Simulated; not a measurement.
# Mn4Bi4, a composed functional: a self-consistent calculation at fixed positions

Program: an electronic-structure code (development build), plane waves with its own PAW datasets. The cell is strained, with displaced atoms. It was generated, and needn't be a real material.

## Input

Lengths are in Å, energies in eV and positions fractional. Keys for the starting density, mixing and convergence are left out.

```yaml
crystal:
  lattice:
    - [6.22882, 3.583094, -0.024969]
    - [-2.096549, 3.618212, -0.008923]
    - [-0.011419, -0.021257, 6.055242]
  atoms:
    - { symbol: Mn, position: [0.028865, 0.027001, 0.990148] }
    - { symbol: Mn, position: [0.510281, 0.50468, 0.986849] }
    - { symbol: Mn, position: [0.998921, 0.037516, 0.489358] }
    - { symbol: Mn, position: [0.499111, 0.431029, 0.493905] }
    - { symbol: Bi, position: [0.141904, 0.490025, 0.205663] }
    - { symbol: Bi, position: [0.649177, 0.999283, 0.196271] }
    - { symbol: Bi, position: [0.351099, 0.954634, 0.728049] }
    - { symbol: Bi, position: [0.854629, 0.390693, 0.740364] }
kpoints:
  mp_grid: { grid: [3, 4, 3], shift: [0.5, 0.5, 0.0] }
magnetization:
  spin_polarized: false
scf:
  occupations: { method: fermi_dirac }
  lower_state_search: "off"
hamiltonian:
  pseudopotentials: { kind: paw }
  xc: { exchange: { rpbe: 0.33, b88: 0.67 }, correlation: lyp }
basis:
  ecutwfc: 420
```

## Result

- Free energy: -65276.9076 eV per cell, -8159.6134 eV per atom (its zero depends on the PAW datasets)
- Energy extrapolated to zero smearing: -65276.5418 eV per cell
- Valence electrons: 120
- k-points at the start of the run: 18
- Spin: not polarised

Electrons near each atom are the smooth valence density's integral over a sphere (radii in Å: Mn 1.40, Bi 1.40). The spheres may overlap, only waves up to 11 Å⁻¹ are summed, and the values aren't ionic charges.

| Atom | Electrons |
|---|---|
| Mn 1 | 14.61 |
| Mn 2 | 14.42 |
| Mn 3 | 14.42 |
| Mn 4 | 14.24 |
| Bi 5 | 13.00 |
| Bi 6 | 12.96 |
| Bi 7 | 12.97 |
| Bi 8 | 13.07 |

Long-wave Fourier components of the smooth valence density, as the integral over the cell of the density times exp(-iG·r), in electrons:

| h k l | d, Å | Re | Im |
|---|---|---|---|
| 1 0 0 | 7.186 | 0.52 | -1.41 |
| 0 0 1 | 6.055 | 5.10 | 1.58 |
| 1 0 -1 | 4.646 | -0.20 | 0.71 |
| 1 0 1 | 4.615 | 0.39 | -1.08 |
| 0 1 0 | 4.182 | 2.62 | -14.1 |
| 1 -1 0 | 3.619 | 17.1 | 5.01 |
| 1 1 0 | 3.609 | 29.1 | -6.63 |
| 2 0 0 | 3.593 | 35.3 | -5.38 |
| 0 1 -1 | 3.448 | -3.56 | 4.52 |
| 0 1 1 | 3.434 | 1.30 | 6.86 |
| 1 1 -1 | 3.110 | -30.3 | -9.28 |
| 1 -1 1 | 3.107 | 19.2 | 1.39 |
| 1 -1 -1 | 3.106 | -19.6 | 11.0 |
| 2 0 -1 | 3.099 | 28.7 | -11.7 |

This state isn't known to be the ground state. Spin polarisation was switched off, and a magnetic state may lie much lower.
